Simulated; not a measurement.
# O8Ag4Al4, r2SCAN: a self-consistent calculation at fixed positions

Program: an electronic-structure code (development build), plane waves with its own PAW datasets. The cell is strained, with displaced atoms. It was generated, and needn't be a real material.

## Input

Lengths are in Å, energies in eV and positions fractional. Keys for the starting density, mixing and convergence are left out.

```yaml
crystal:
  lattice:
    - [5.511949, 0.00914, -0.049223]
    - [0.011748, 7.126035, -0.045743]
    - [-0.04872, -0.035225, 5.450723]
  atoms:
    - { symbol: O, position: [0.119486, 0.678418, 0.434232] }
    - { symbol: O, position: [0.859922, 0.335294, 0.941869] }
    - { symbol: O, position: [0.364368, 0.181681, 0.944989] }
    - { symbol: O, position: [0.642918, 0.813021, 0.42525] }
    - { symbol: O, position: [0.028137, 0.069919, 0.323072] }
    - { symbol: O, position: [0.971974, 0.939651, 0.836504] }
    - { symbol: O, position: [0.459154, 0.583532, 0.804322] }
    - { symbol: O, position: [0.529078, 0.430688, 0.320091] }
    - { symbol: Ag, position: [0.05285, 0.626819, 0.989251] }
    - { symbol: Ag, position: [0.946671, 0.381751, 0.492154] }
    - { symbol: Ag, position: [0.434236, 0.127283, 0.487735] }
    - { symbol: Ag, position: [0.564392, 0.870151, 0.990436] }
    - { symbol: Al, position: [0.057682, 0.127801, 0.990741] }
    - { symbol: Al, position: [0.941746, 0.882913, 0.502929] }
    - { symbol: Al, position: [0.439333, 0.628193, 0.483913] }
    - { symbol: Al, position: [0.550546, 0.375055, 0.009645] }
kpoints:
  mp_grid: { grid: [3, 3, 4], shift: [0.0, 0.5, 0.5] }
magnetization:
  spin_polarized: false
scf:
  occupations: { method: fermi_dirac }
  lower_state_search: "off"
hamiltonian:
  pseudopotentials: { kind: paw }
  xc: r2scan
basis:
  ecutwfc: 500
```

## Result

- Free energy: -37137.9713 eV per cell, -2321.1232 eV per atom (its zero depends on the PAW datasets)
- Energy extrapolated to zero smearing: -37137.9711 eV per cell
- Valence electrons: 136
- k-points at the start of the run: 18
- Spin: not polarised

Electrons near each atom are the smooth valence density's integral over a sphere (radii in Å: O 0.95, Ag 1.40, Al 1.40). The spheres may overlap, only waves up to 11 Å⁻¹ are summed, and the values aren't ionic charges.

| Atom | Electrons |
|---|---|
| O 1 | 5.80 |
| O 2 | 5.79 |
| O 3 | 5.83 |
| O 4 | 5.82 |
| O 5 | 5.80 |
| O 6 | 5.85 |
| O 7 | 5.76 |
| O 8 | 5.86 |
| Ag 9 | 17.89 |
| Ag 10 | 17.87 |
| Ag 11 | 17.85 |
| Ag 12 | 17.89 |
| Al 13 | 4.32 |
| Al 14 | 4.09 |
| Al 15 | 4.25 |
| Al 16 | 4.07 |

Long-wave Fourier components of the smooth valence density, as the integral over the cell of the density times exp(-iG·r), in electrons:

| h k l | d, Å | Re | Im |
|---|---|---|---|
| 0 1 0 | 7.126 | -1.36 | 1.28 |
| 1 0 0 | 5.511 | 1.49 | 0.08 |
| 0 0 1 | 5.450 | 0.29 | -1.02 |
| 1 1 0 | 4.366 | -26.7 | -0.20 |
| 0 1 -1 | 4.356 | 4.72 | 26.9 |
| 1 -1 0 | 4.353 | -22.3 | -0.96 |
| 0 1 1 | 4.302 | -2.40 | 25.9 |
| 1 0 -1 | 3.910 | -0.51 | 1.42 |
| 1 0 1 | 3.841 | 0.67 | 2.04 |
| 0 2 0 | 3.563 | -0.09 | -0.74 |
| 1 1 -1 | 3.445 | 1.31 | 8.03 |
| 1 -1 -1 | 3.412 | 2.23 | 9.88 |
| 1 -1 1 | 3.391 | -2.74 | 8.08 |
| 1 1 1 | 3.371 | -0.03 | 9.48 |

This state isn't known to be the ground state.
